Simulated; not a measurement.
# ClCd, HSE06: a self-consistent calculation at fixed positions

Program: an electronic-structure code (development build), plane waves with its own PAW datasets. The system is an isolated atom, molecule or cluster in a periodic box.

## Input

Lengths are in Å, energies in eV and positions fractional. Keys for the starting density, mixing and convergence are left out.

```yaml
crystal:
  lattice:
    - [9.884354, 0.0, 0.0]
    - [0.0, 9.884354, 0.0]
    - [0.0, 0.0, 9.884354]
  atoms:
    - { symbol: Cl, position: [0.5, 0.5, 0.384372077], spin: 0.5 }
    - { symbol: Cd, position: [0.5, 0.5, 0.615627923], spin: 0.5 }
kpoints:
  mp_grid: { grid: [1, 1, 1], shift: [0, 0, 0] }
magnetization:
  spin_polarized: true
scf:
  occupations: { method: fermi_dirac }
hamiltonian:
  pseudopotentials: { kind: paw }
  xc: hse06
basis:
  ecutwfc: 420
```

## Result

- Free energy: -9338.0656 eV per cell, -4669.0328 eV per atom (its zero depends on the PAW datasets)
- Energy extrapolated to zero smearing: -9338.0656 eV per cell
- Valence electrons: 27
- k-points at the start of the run: 1
- Spin: collinear
- Total spin moment of the cell: about 1.0 μB

Electrons near each atom are the smooth valence density's integral over a sphere (radii in Å: Cl 1.28, Cd 1.40). The spheres may overlap, only waves up to 11 Å⁻¹ are summed, and the values aren't ionic charges. The spin moments are the program's own, from other spheres that don't overlap.

| Atom | Electrons | Spin moment, μB |
|---|---|---|
| Cl 1 | 6.23 | 0.12 |
| Cd 2 | 18.63 | 0.12 |

Long-wave Fourier components of the smooth valence density, as its integral over the cell times exp(-iG·r), in electrons:

| h k l | d, Å | Re | Im |
|---|---|---|---|
| 0 0 1 | 9.884 | -19.2 | 7.97 |
| 0 1 0 | 9.884 | -25.7 | 0.00 |
| 1 0 0 | 9.884 | -25.7 | 0.00 |
| 0 1 1 | 6.989 | 18.3 | -7.83 |
| 0 1 -1 | 6.989 | 18.3 | 7.83 |
| 1 0 1 | 6.989 | 18.3 | -7.83 |
| 1 0 -1 | 6.989 | 18.3 | 7.83 |
| 1 1 0 | 6.989 | 24.5 | 0.00 |
| 1 -1 0 | 6.989 | 24.5 | 0.00 |
| 1 1 1 | 5.707 | -17.5 | 7.68 |
| 1 1 -1 | 5.707 | -17.5 | -7.68 |
| 1 -1 1 | 5.707 | -17.5 | 7.68 |
| 1 -1 -1 | 5.707 | -17.5 | -7.68 |
| 0 0 2 | 4.942 | 2.60 | -11.0 |

This state isn't known to be the ground state.
